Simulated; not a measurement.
# Rh4Sr4Cu4, a composed functional: a self-consistent calculation at fixed positions

Program: an electronic-structure code (development build), plane waves with its own PAW datasets. The cell is a known structure type with other elements put in, at an estimated volume. It was generated, and needn't be a real material.

## Input

Lengths are in Å, energies in eV and positions fractional. Keys for the starting density, mixing and convergence are left out.

```yaml
crystal:
  lattice:
    - [0.0, 0.0, 5.262067]
    - [4.996483, -4.996483, 2.631034]
    - [4.996483, 4.996483, -2.631034]
  atoms:
    - { symbol: Rh, position: [0.0, 0.2917, 0.2917] }
    - { symbol: Rh, position: [0.2917, 0.7083, 0.2917] }
    - { symbol: Rh, position: [0.0, 0.7083, 0.7083] }
    - { symbol: Rh, position: [0.7083, 0.2917, 0.7083] }
    - { symbol: Sr, position: [0.1736, 0.3264, 0.6736] }
    - { symbol: Sr, position: [0.5, 0.3264, 0.3264] }
    - { symbol: Sr, position: [0.8264, 0.6736, 0.3264] }
    - { symbol: Sr, position: [0.5, 0.6736, 0.6736] }
    - { symbol: Cu, position: [0.1483, 0.0, 0.2966] }
    - { symbol: Cu, position: [0.1483, 0.7034, 0.0] }
    - { symbol: Cu, position: [0.8517, 0.0, 0.7034] }
    - { symbol: Cu, position: [0.8517, 0.2966, 0.0] }
kpoints:
  mp_grid: { grid: [4, 3, 3], shift: [0.0, 0.5, 0.5] }
magnetization:
  spin_polarized: false
scf:
  occupations: { method: fermi_dirac }
  lower_state_search: "off"
hamiltonian:
  pseudopotentials: { kind: paw }
  xc: { exchange: r2scan, correlation: pbesol }
basis:
  ecutwfc: 500
```

## Result

- Free energy: -66471.3344 eV per cell, -5539.2779 eV per atom (its zero depends on the PAW datasets)
- Energy extrapolated to zero smearing: -66471.2466 eV per cell
- Valence electrons: 184
- k-points at the start of the run: 14
- Spin: not polarised

Electrons near each atom are the smooth valence density's integral over a sphere (radii in Å: Rh 1.40, Sr 1.40, Cu 1.40). The spheres may overlap, only waves up to 11 Å⁻¹ are summed, and the values aren't ionic charges.

| Atom | Electrons |
|---|---|
| Rh 1 | 17.08 |
| Rh 2 | 17.08 |
| Rh 3 | 17.08 |
| Rh 4 | 17.08 |
| Sr 5 | 8.38 |
| Sr 6 | 8.38 |
| Sr 7 | 8.38 |
| Sr 8 | 8.38 |
| Cu 9 | 19.44 |
| Cu 10 | 19.44 |
| Cu 11 | 19.44 |
| Cu 12 | 19.44 |

Long-wave Fourier components of the smooth valence density, as its integral over the cell times exp(-iG·r), in electrons:

| h k l | d, Å | Re | Im |
|---|---|---|---|
| 0 1 0 | 7.066 | -6.13 | 0.00 |
| 0 0 1 | 7.066 | -6.13 | 0.00 |
| 0 1 -1 | 4.997 | -9.77 | 0.00 |
| 0 1 1 | 4.997 | -9.77 | 0.00 |
| 1 1 0 | 4.656 | 53.7 | 0.00 |
| 1 1 -1 | 4.656 | 53.7 | 0.00 |
| 1 0 0 | 4.656 | 53.7 | 0.00 |
| 1 0 -1 | 4.656 | 53.7 | 0.00 |
| 0 2 0 | 3.533 | -49.6 | 0.00 |
| 0 0 2 | 3.533 | -49.6 | 0.00 |
| 1 2 0 | 3.406 | -26.4 | 0.00 |
| 1 2 -1 | 3.406 | -26.4 | 0.00 |
| 1 0 1 | 3.406 | -26.4 | 0.00 |
| 1 1 -2 | 3.406 | -26.4 | 0.00 |

This state isn't known to be the ground state.
